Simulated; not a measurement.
# SmCuGa3, PBE: a self-consistent calculation at fixed positions

Program: an electronic-structure code (development build), plane waves with its own PAW datasets. The cell is strained, with displaced atoms. It was generated, and needn't be a real material.

## Input

Lengths are in Å, energies in eV and positions fractional. Keys for the starting density, mixing and convergence are left out.

```yaml
crystal:
  lattice:
    - [0.080718, 4.100417, 0.056803]
    - [4.170473, 0.080718, 0.105153]
    - [1.99166, 2.018216, -4.966045]
  atoms:
    - { symbol: Sm, position: [0.113392, 0.170727, 0.726317], spin: 5.0 }
    - { symbol: Cu, position: [0.530963, 0.547986, 0.950897], spin: -1.0 }
    - { symbol: Ga, position: [0.875792, 0.390851, 0.14735], spin: 0.0 }
    - { symbol: Ga, position: [0.411601, 0.941714, 0.158719], spin: 0.0 }
    - { symbol: Ga, position: [0.765604, 0.775088, 0.507807], spin: 0.0 }
kpoints:
  mp_grid: { grid: [5, 5, 4], shift: [0.0, 0.0, 0.0] }
magnetization:
  spin_polarized: true
scf:
  occupations: { method: tetrahedron }
hamiltonian:
  pseudopotentials: { kind: paw }
  xc: pbe
basis:
  ecutwfc: 420
```

## Result

- Free energy: -26219.4112 eV per cell, -5243.8822 eV per atom (its zero depends on the PAW datasets)
- Valence electrons: 74
- k-points at the start of the run: 51
- Spin: collinear
- Total spin moment of the cell: about 5.6 μB

Electrons near each atom are the smooth valence density's integral over a sphere (radii in Å: Sm 1.40, Cu 1.40, Ga 1.40). The spheres may overlap, only waves up to 11 Å⁻¹ are summed, and the values aren't ionic charges. The spin moments are the program's own, from other spheres that don't overlap.

| Atom | Electrons | Spin moment, μB |
|---|---|---|
| Sm 1 | 13.85 | 5.40 |
| Cu 2 | 19.28 | 0.00 |
| Ga 3 | 12.51 | -0.01 |
| Ga 4 | 12.27 | -0.01 |
| Ga 5 | 12.25 | -0.01 |

Long-wave Fourier components of the smooth valence density, as its integral over the cell times exp(-iG·r), in electrons:

| h k l | d, Å | Re | Im |
|---|---|---|---|
| 0 0 1 | 5.041 | 16.1 | -0.22 |
| 0 1 0 | 3.920 | -6.96 | 2.64 |
| 1 0 0 | 3.831 | -8.05 | 8.14 |
| 0 1 1 | 3.781 | -11.3 | -7.32 |
| 1 0 1 | 3.761 | -10.8 | -0.09 |
| 1 1 1 | 2.977 | 14.7 | -10.0 |
| 1 -1 0 | 2.866 | 13.2 | 2.45 |
| 0 1 -1 | 2.683 | -17.4 | -3.44 |
| 1 0 -1 | 2.633 | -19.4 | -6.84 |
| 1 1 0 | 2.629 | -3.71 | -26.8 |
| 1 0 2 | 2.565 | -14.5 | 6.58 |
| 0 1 2 | 2.552 | -19.6 | 8.27 |
| 0 0 2 | 2.520 | 6.52 | -10.5 |
| 1 -1 1 | 2.510 | -10.6 | 23.4 |

This state isn't known to be the ground state. An open f shell has many self-consistent states, and a run often ends in a higher one.
